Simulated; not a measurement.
# In2Ce4Ge4, PBE: a self-consistent calculation at fixed positions

Program: an electronic-structure code (development build), plane waves with its own PAW datasets. The cell matches entry 1536963 of the Crystallography Open Database, at 1.026 times its volume per atom.

## Input

Lengths are in Å, energies in eV and positions fractional. Keys for the starting density, mixing and convergence are left out.

```yaml
crystal:
  lattice:
    - [7.628916, 0.0, 0.0]
    - [0.0, 7.628916, 0.0]
    - [0.0, 0.0, 4.419183]
  atoms:
    - { symbol: In, position: [0.0, 0.0, 0.0] }
    - { symbol: In, position: [0.5, 0.5, 0.0] }
    - { symbol: Ce, position: [0.17965, 0.67965, 0.5] }
    - { symbol: Ce, position: [0.32035, 0.17965, 0.5] }
    - { symbol: Ce, position: [0.82035, 0.32035, 0.5] }
    - { symbol: Ce, position: [0.67965, 0.82035, 0.5] }
    - { symbol: Ge, position: [0.38192, 0.88192, 0.0] }
    - { symbol: Ge, position: [0.11808, 0.38192, 0.0] }
    - { symbol: Ge, position: [0.61808, 0.11808, 0.0] }
    - { symbol: Ge, position: [0.88192, 0.61808, 0.0] }
kpoints:
  mp_grid: { grid: [3, 3, 4], shift: [0.0, 0.0, 0.5] }
magnetization:
  spin_polarized: false
scf:
  occupations: { method: fermi_dirac }
  lower_state_search: "off"
hamiltonian:
  pseudopotentials: { kind: paw }
  xc: pbe
basis:
  ecutwfc: 420
```

## Result

- Free energy: -54684.7362 eV per cell, -5468.4736 eV per atom (its zero depends on the PAW datasets)
- Energy extrapolated to zero smearing: -54684.2600 eV per cell
- Valence electrons: 130
- k-points at the start of the run: 6
- Spin: not polarised

Electrons near each atom are the smooth valence density's integral over a sphere (radii in Å: In 1.40, Ce 1.40, Ge 1.40). The spheres may overlap, only waves up to 11 Å⁻¹ are summed, and the values aren't ionic charges.

| Atom | Electrons |
|---|---|
| In 1 | 11.45 |
| In 2 | 11.45 |
| Ce 3 | 9.33 |
| Ce 4 | 9.33 |
| Ce 5 | 9.33 |
| Ce 6 | 9.33 |
| Ge 7 | 13.00 |
| Ge 8 | 13.00 |
| Ge 9 | 13.00 |
| Ge 10 | 13.00 |

Long-wave Fourier components of the smooth valence density, as its integral over the cell times exp(-iG·r), in electrons:

| h k l | d, Å | Re | Im |
|---|---|---|---|
| 1 1 0 | 5.394 | -11.6 | 0.00 |
| 1 -1 0 | 5.394 | -11.6 | 0.00 |
| 0 0 1 | 4.419 | 36.3 | 0.00 |
| 0 2 0 | 3.814 | 5.77 | 0.00 |
| 2 0 0 | 3.814 | 5.77 | 0.00 |
| 1 1 1 | 3.418 | -1.70 | 0.00 |
| 1 1 -1 | 3.418 | -1.70 | 0.00 |
| 1 -1 1 | 3.418 | -1.70 | 0.00 |
| 1 -1 -1 | 3.418 | -1.70 | 0.00 |
| 1 2 0 | 3.412 | 12.6 | 0.00 |
| 1 -2 0 | 3.412 | -12.6 | 0.00 |
| 2 1 0 | 3.412 | -12.6 | 0.00 |
| 2 -1 0 | 3.412 | 12.6 | 0.00 |
| 0 2 1 | 2.888 | 28.5 | 0.00 |

This state isn't known to be the ground state.
